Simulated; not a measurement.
# Er2LaCd2, PBE: a self-consistent calculation at fixed positions

Program: an electronic-structure code (development build), plane waves with its own PAW datasets. The cell is a known structure type with other elements put in, then strained and with its atoms displaced. It was generated, and needn't be a real material.

## Input

Lengths are in Å, energies in eV and positions fractional. Keys for the starting density, mixing and convergence are left out.

```yaml
crystal:
  lattice:
    - [2.0e-06, 4.746712, 1.0e-06]
    - [4.746712, 2.0e-06, 1.0e-06]
    - [2.373356, 2.373356, -6.090991]
  atoms:
    - { symbol: Er, position: [0.739121, 0.276091, 0.482104] }
    - { symbol: Er, position: [0.220885, 0.799212, 0.5065] }
    - { symbol: La, position: [0.032257, 0.028102, 0.015995] }
    - { symbol: Cd, position: [0.39681, 0.396362, 0.249238] }
    - { symbol: Cd, position: [0.625671, 0.614365, 0.764555] }
kpoints:
  mp_grid: { grid: [4, 4, 3], shift: [0.5, 0.5, 0.0] }
magnetization:
  spin_polarized: false
scf:
  occupations: { method: fermi_dirac }
  lower_state_search: "off"
hamiltonian:
  pseudopotentials: { kind: paw }
  xc: pbe
basis:
  ecutwfc: 420
```

## Result

- Free energy: -46930.5528 eV per cell, -9386.1106 eV per atom (its zero depends on the PAW datasets)
- Energy extrapolated to zero smearing: -46930.0180 eV per cell
- Valence electrons: 95
- k-points at the start of the run: 24
- Spin: not polarised

Electrons near each atom are the smooth valence density's integral over a sphere (radii in Å: Er 1.40, La 1.40, Cd 1.40). The spheres may overlap, only waves up to 11 Å⁻¹ are summed, and the values aren't ionic charges.

| Atom | Electrons |
|---|---|
| Er 1 | 20.21 |
| Er 2 | 20.19 |
| La 3 | 8.15 |
| Cd 4 | 19.05 |
| Cd 5 | 18.96 |

Long-wave Fourier components of the smooth valence density, as its integral over the cell times exp(-iG·r), in electrons:

| h k l | d, Å | Re | Im |
|---|---|---|---|
| 0 0 1 | 6.091 | -28.9 | -2.32 |
| 0 1 0 | 4.423 | -16.5 | -0.92 |
| 1 0 0 | 4.423 | -16.2 | 0.71 |
| 0 1 1 | 4.423 | -20.8 | 0.93 |
| 1 0 1 | 4.423 | -15.7 | 0.76 |
| 1 1 1 | 3.356 | 1.64 | -4.06 |
| 1 -1 0 | 3.356 | 4.69 | -12.1 |
| 0 1 -1 | 3.086 | 20.6 | -0.16 |
| 1 0 -1 | 3.086 | 17.3 | -1.25 |
| 0 1 2 | 3.086 | 29.7 | -4.92 |
| 1 0 2 | 3.086 | 19.6 | -5.15 |
| 0 0 2 | 3.046 | 5.96 | 3.63 |
| 1 1 0 | 2.940 | 36.3 | -5.03 |
| 1 1 2 | 2.940 | 29.5 | -2.81 |

This state isn't known to be the ground state.
